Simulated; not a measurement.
# N6Ti2Cl2Sm2, PBE: a self-consistent calculation at fixed positions

Program: an electronic-structure code (development build), plane waves with its own PAW datasets. The cell is disordered. It was generated, and needn't be a real material.

## Input

Lengths are in Å, energies in eV and positions fractional. Keys for the starting density, mixing and convergence are left out.

```yaml
crystal:
  lattice:
    - [6.085175, -0.074771, 0.270803]
    - [-1.026429, 5.739407, 0.189205]
    - [-1.168591, -0.2273, 6.009987]
  atoms:
    - { symbol: "N", position: [0.953596, 0.00599, 0.679321] }
    - { symbol: "N", position: [0.893625, 0.186372, 0.328372] }
    - { symbol: Ti, position: [0.15007, 0.168369, 0.046167] }
    - { symbol: Ti, position: [0.587794, 0.697761, 0.229232] }
    - { symbol: "N", position: [0.785024, 0.833472, 0.90338] }
    - { symbol: "N", position: [0.507201, 0.410206, 0.916451] }
    - { symbol: Cl, position: [0.542825, 0.206667, 0.320692] }
    - { symbol: Cl, position: [0.695961, 0.139837, 0.011213] }
    - { symbol: Sm, position: [0.861874, 0.468491, 0.671722] }
    - { symbol: Sm, position: [0.37624, 0.874337, 0.657093] }
    - { symbol: "N", position: [0.280346, 0.322164, 0.659242] }
    - { symbol: "N", position: [0.12822, 0.555133, 0.277623] }
kpoints:
  mp_grid: { grid: [3, 3, 3], shift: [0.5, 0.0, 0.0] }
magnetization:
  spin_polarized: false
scf:
  occupations: { method: fermi_dirac }
  lower_state_search: "off"
hamiltonian:
  pseudopotentials: { kind: paw }
  xc: pbe
basis:
  ecutwfc: 420
```

## Result

- Free energy: -25927.9689 eV per cell, -2160.6641 eV per atom (its zero depends on the PAW datasets)
- Energy extrapolated to zero smearing: -25927.0690 eV per cell
- Valence electrons: 100
- k-points at the start of the run: 14
- Spin: not polarised

Electrons near each atom are the smooth valence density's integral over a sphere (radii in Å: N 1.02, Ti 1.40, Cl 1.28, Sm 1.40). The spheres may overlap, only waves up to 11 Å⁻¹ are summed, and the values aren't ionic charges.

| Atom | Electrons |
|---|---|
| N 1 | 4.36 |
| N 2 | 4.40 |
| Ti 3 | 10.39 |
| Ti 4 | 10.37 |
| N 5 | 4.48 |
| N 6 | 4.47 |
| Cl 7 | 6.35 |
| Cl 8 | 6.39 |
| Sm 9 | 13.58 |
| Sm 10 | 13.57 |
| N 11 | 4.33 |
| N 12 | 4.26 |

Long-wave Fourier components of the smooth valence density, as its integral over the cell times exp(-iG·r), in electrons:

| h k l | d, Å | Re | Im |
|---|---|---|---|
| 0 0 1 | 6.061 | 1.14 | 8.25 |
| 1 0 0 | 5.923 | -4.35 | 5.83 |
| 0 1 0 | 5.731 | 1.67 | -7.85 |
| 1 0 -1 | 4.577 | -2.94 | -3.49 |
| 1 -1 0 | 4.560 | -1.25 | 4.48 |
| 0 1 1 | 4.168 | 2.31 | -5.34 |
| 0 1 -1 | 4.161 | 7.44 | -7.84 |
| 1 0 1 | 3.961 | 1.38 | 7.83 |
| 1 -1 -1 | 3.857 | 7.42 | 11.6 |
| 1 1 0 | 3.785 | -5.29 | -17.6 |
| 1 -1 1 | 3.462 | 28.4 | -3.86 |
| 1 1 -1 | 3.350 | -6.38 | 7.45 |
| 1 1 1 | 3.087 | 5.94 | 2.78 |
| 0 0 2 | 3.030 | -13.5 | -14.5 |

This state isn't known to be the ground state.
